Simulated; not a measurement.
# Pt4Bi8, r2SCAN: a self-consistent calculation at fixed positions

Program: an electronic-structure code (development build), plane waves with its own PAW datasets. The cell is a known structure type with other elements put in, at an estimated volume. It was generated, and needn't be a real material.

## Input

Lengths are in Å, energies in eV and positions fractional. Keys for the starting density, mixing and convergence are left out.

```yaml
crystal:
  lattice:
    - [6.696032, 0.0, 0.0]
    - [0.0, 6.696032, 0.0]
    - [0.0, 0.0, 6.696032]
  atoms:
    - { symbol: Pt, position: [0.0, 0.0, 0.0] }
    - { symbol: Pt, position: [0.5, 0.0, 0.5] }
    - { symbol: Pt, position: [0.5, 0.5, 0.0] }
    - { symbol: Pt, position: [0.0, 0.5, 0.5] }
    - { symbol: Bi, position: [0.371, 0.371, 0.371] }
    - { symbol: Bi, position: [0.129, 0.629, 0.871] }
    - { symbol: Bi, position: [0.871, 0.129, 0.629] }
    - { symbol: Bi, position: [0.629, 0.871, 0.129] }
    - { symbol: Bi, position: [0.629, 0.629, 0.629] }
    - { symbol: Bi, position: [0.871, 0.371, 0.129] }
    - { symbol: Bi, position: [0.129, 0.871, 0.371] }
    - { symbol: Bi, position: [0.371, 0.129, 0.871] }
kpoints:
  mp_grid: { grid: [3, 3, 3], shift: [0.0, 0.0, 0.0] }
magnetization:
  spin_polarized: false
scf:
  occupations: { method: fermi_dirac }
  lower_state_search: "off"
hamiltonian:
  pseudopotentials: { kind: paw }
  xc: r2scan
basis:
  ecutwfc: 500
```

## Result

- Free energy: -149438.5423 eV per cell, -12453.2119 eV per atom (its zero depends on the PAW datasets)
- Energy extrapolated to zero smearing: -149438.4702 eV per cell
- Valence electrons: 192
- k-points at the start of the run: 4
- Spin: not polarised

Electrons near each atom are the smooth valence density's integral over a sphere (radii in Å: Pt 1.40, Bi 1.40). The spheres may overlap, only waves up to 11 Å⁻¹ are summed, and the values aren't ionic charges.

| Atom | Electrons |
|---|---|
| Pt 1 | 17.10 |
| Pt 2 | 17.10 |
| Pt 3 | 17.10 |
| Pt 4 | 17.10 |
| Bi 5 | 12.91 |
| Bi 6 | 12.91 |
| Bi 7 | 12.91 |
| Bi 8 | 12.91 |
| Bi 9 | 12.91 |
| Bi 10 | 12.91 |
| Bi 11 | 12.91 |
| Bi 12 | 12.91 |

Long-wave Fourier components of the smooth valence density, as its integral over the cell times exp(-iG·r), in electrons:

| h k l | d, Å | Re | Im |
|---|---|---|---|
| 1 1 1 | 3.866 | 26.8 | 0.00 |
| 1 1 -1 | 3.866 | 26.8 | 0.00 |
| 1 -1 1 | 3.866 | 26.8 | 0.00 |
| 1 -1 -1 | 3.866 | 26.8 | 0.00 |
| 0 0 2 | 3.348 | 44.5 | 0.00 |
| 0 2 0 | 3.348 | 44.5 | 0.00 |
| 2 0 0 | 3.348 | 44.5 | 0.00 |
| 0 2 1 | 2.995 | 45.5 | 0.00 |
| 0 2 -1 | 2.995 | -45.5 | 0.00 |
| 1 0 2 | 2.995 | 45.5 | 0.00 |
| 1 0 -2 | 2.995 | -45.5 | 0.00 |
| 2 1 0 | 2.995 | 45.5 | 0.00 |
| 2 -1 0 | 2.995 | -45.5 | 0.00 |
| 1 1 2 | 2.734 | -28.2 | 0.00 |

This state isn't known to be the ground state.
